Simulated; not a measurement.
# C4O8, r2SCAN: a self-consistent calculation at fixed positions

Program: an electronic-structure code (development build), plane waves with its own PAW datasets. The cell is strained, with displaced atoms. It was generated, and needn't be a real material.

## Input

Lengths are in Å, energies in eV and positions fractional. Keys for the starting density, mixing and convergence are left out.

```yaml
crystal:
  lattice:
    - [5.32863363, -0.08369712, -0.01075297]
    - [-0.08369712, 5.71519354, 0.0653284]
    - [-0.01075297, 0.0653284, 5.52245161]
  atoms:
    - { symbol: C, position: [0.99762575, 0.99626535, 0.00684573] }
    - { symbol: C, position: [0.50866111, 0.04114448, 0.49697307] }
    - { symbol: C, position: [0.49829644, 0.50276681, 0.99334811] }
    - { symbol: C, position: [0.00823438, 0.50697924, 0.51661216] }
    - { symbol: O, position: [0.09625298, 0.10586629, 0.10902188] }
    - { symbol: O, position: [0.37910922, 0.8959279, 0.61051853] }
    - { symbol: O, position: [0.59250033, 0.41475549, 0.87635579] }
    - { symbol: O, position: [0.86894018, 0.61714258, 0.36141336] }
    - { symbol: O, position: [0.89921116, 0.92429724, 0.88157371] }
    - { symbol: O, position: [0.61449211, 0.09911649, 0.41707818] }
    - { symbol: O, position: [0.39810041, 0.61666349, 0.08713142] }
    - { symbol: O, position: [0.12234162, 0.38043774, 0.61239902] }
kpoints:
  mp_grid: { grid: [4, 3, 3], shift: [0.5, 0.0, 0.0] }
magnetization:
  spin_polarized: false
scf:
  occupations: { method: fermi_dirac, width: 0.0297 }
  lower_state_search: "off"
hamiltonian:
  pseudopotentials: { kind: paw }
  xc: r2scan
basis:
  ecutwfc: 500
```

## Result

- Free energy: -5518.3839 eV per cell, -459.8653 eV per atom (its zero depends on the PAW datasets)
- Energy extrapolated to zero smearing: -5518.3839 eV per cell
- Valence electrons: 64
- k-points at the start of the run: 18
- Spin: not polarised

Electrons near each atom are the smooth valence density's integral over a sphere (radii in Å: C 1.06, O 0.95). The spheres may overlap, only waves up to 11 Å⁻¹ are summed, and the values aren't ionic charges.

| Atom | Electrons |
|---|---|
| C 1 | 8.29 |
| C 2 | 8.02 |
| C 3 | 8.06 |
| C 4 | 5.79 |
| O 5 | 6.47 |
| O 6 | 5.99 |
| O 7 | 6.48 |
| O 8 | 5.79 |
| O 9 | 6.53 |
| O 10 | 6.94 |
| O 11 | 6.41 |
| O 12 | 6.16 |

Long-wave Fourier components of the smooth valence density, as its integral over the cell times exp(-iG·r), in electrons:

| h k l | d, Å | Re | Im |
|---|---|---|---|
| 0 1 0 | 5.712 | 1.17 | -0.24 |
| 0 0 1 | 5.521 | 0.27 | 1.72 |
| 1 0 0 | 5.327 | -0.53 | -0.19 |
| 0 1 1 | 4.017 | -0.06 | 1.53 |
| 1 -1 0 | 3.956 | 3.00 | 1.00 |
| 0 1 -1 | 3.925 | -2.73 | 1.41 |
| 1 0 -1 | 3.840 | -0.56 | 0.98 |
| 1 1 0 | 3.838 | 2.15 | -0.61 |
| 1 0 1 | 3.827 | 2.56 | -2.05 |
| 1 -1 -1 | 3.244 | 26.8 | 1.45 |
| 1 -1 1 | 3.188 | 24.7 | 1.88 |
| 1 1 1 | 3.171 | 25.3 | -0.11 |
| 1 1 -1 | 3.132 | 26.8 | -3.47 |
| 0 2 0 | 2.856 | 16.9 | -2.20 |

This state isn't known to be the ground state.
